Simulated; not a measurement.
# Fe7Mo6, PBE: a self-consistent calculation at fixed positions

Program: an electronic-structure code (development build), plane waves with its own PAW datasets. The cell is strained, with displaced atoms. It was generated, and needn't be a real material.

## Input

Lengths are in Å, energies in eV and positions fractional. Keys for the starting density, mixing and convergence are left out.

```yaml
crystal:
  lattice:
    - [4.727746, 0.068461, -0.062016]
    - [-2.304584, 4.096019, 0.074855]
    - [-2.457507, 1.435098, 8.815438]
  atoms:
    - { symbol: Fe, position: [0.003388, 0.016027, 0.00635] }
    - { symbol: Fe, position: [0.556951, 0.91986, 0.777787] }
    - { symbol: Fe, position: [0.110648, 0.919223, 0.756757] }
    - { symbol: Fe, position: [0.054702, 0.394024, 0.777929] }
    - { symbol: Fe, position: [0.889034, 0.617645, 0.218833] }
    - { symbol: Fe, position: [0.875392, 0.077719, 0.21078] }
    - { symbol: Fe, position: [0.360331, 0.018595, 0.233517] }
    - { symbol: Mo, position: [0.147563, 0.854564, 0.497351] }
    - { symbol: Mo, position: [0.842284, 0.198538, 0.506046] }
    - { symbol: Mo, position: [0.373581, 0.652198, 0.045824] }
    - { symbol: Mo, position: [0.642608, 0.347134, 0.962421] }
    - { symbol: Mo, position: [0.464056, 0.506286, 0.362229] }
    - { symbol: Mo, position: [0.580953, 0.452352, 0.659367] }
kpoints:
  mp_grid: { grid: [5, 5, 2], shift: [0.5, 0.0, 0.0] }
magnetization:
  spin_polarized: false
scf:
  occupations: { method: fermi_dirac }
  lower_state_search: "off"
hamiltonian:
  pseudopotentials: { kind: paw }
  xc: pbe
basis:
  ecutwfc: 420
```

## Result

- Free energy: -61097.3788 eV per cell, -4699.7984 eV per atom (its zero depends on the PAW datasets)
- Energy extrapolated to zero smearing: -61097.0778 eV per cell
- Valence electrons: 196
- k-points at the start of the run: 26
- Spin: not polarised

Electrons near each atom are the smooth valence density's integral over a sphere (radii in Å: Fe 1.40, Mo 1.40). The spheres may overlap, only waves up to 11 Å⁻¹ are summed, and the values aren't ionic charges.

| Atom | Electrons |
|---|---|
| Fe 1 | 16.34 |
| Fe 2 | 16.52 |
| Fe 3 | 16.52 |
| Fe 4 | 16.44 |
| Fe 5 | 16.57 |
| Fe 6 | 16.43 |
| Fe 7 | 16.41 |
| Mo 8 | 12.76 |
| Mo 9 | 12.72 |
| Mo 10 | 12.74 |
| Mo 11 | 12.72 |
| Mo 12 | 12.85 |
| Mo 13 | 12.99 |

Long-wave Fourier components of the smooth valence density, as its integral over the cell times exp(-iG·r), in electrons:

| h k l | d, Å | Re | Im |
|---|---|---|---|
| 0 0 1 | 8.766 | 13.3 | 0.42 |
| 0 0 2 | 4.383 | -30.4 | -5.58 |
| 1 0 0 | 4.095 | 14.3 | 2.77 |
| 0 1 0 | 4.065 | 19.2 | 0.34 |
| 1 -1 -1 | 4.023 | 12.5 | 15.6 |
| 1 0 -1 | 3.975 | -1.59 | 1.71 |
| 0 1 1 | 3.963 | 11.3 | -1.31 |
| 1 -1 0 | 3.835 | 0.25 | -7.50 |
| 1 -1 -2 | 3.501 | 16.9 | 7.80 |
| 1 0 1 | 3.492 | 9.77 | 1.18 |
| 0 1 -1 | 3.462 | 3.98 | 3.78 |
| 0 1 2 | 3.282 | -4.67 | -11.8 |
| 1 0 -2 | 3.280 | -7.13 | 8.33 |
| 1 -1 1 | 3.159 | -2.84 | -0.41 |

This state isn't known to be the ground state.
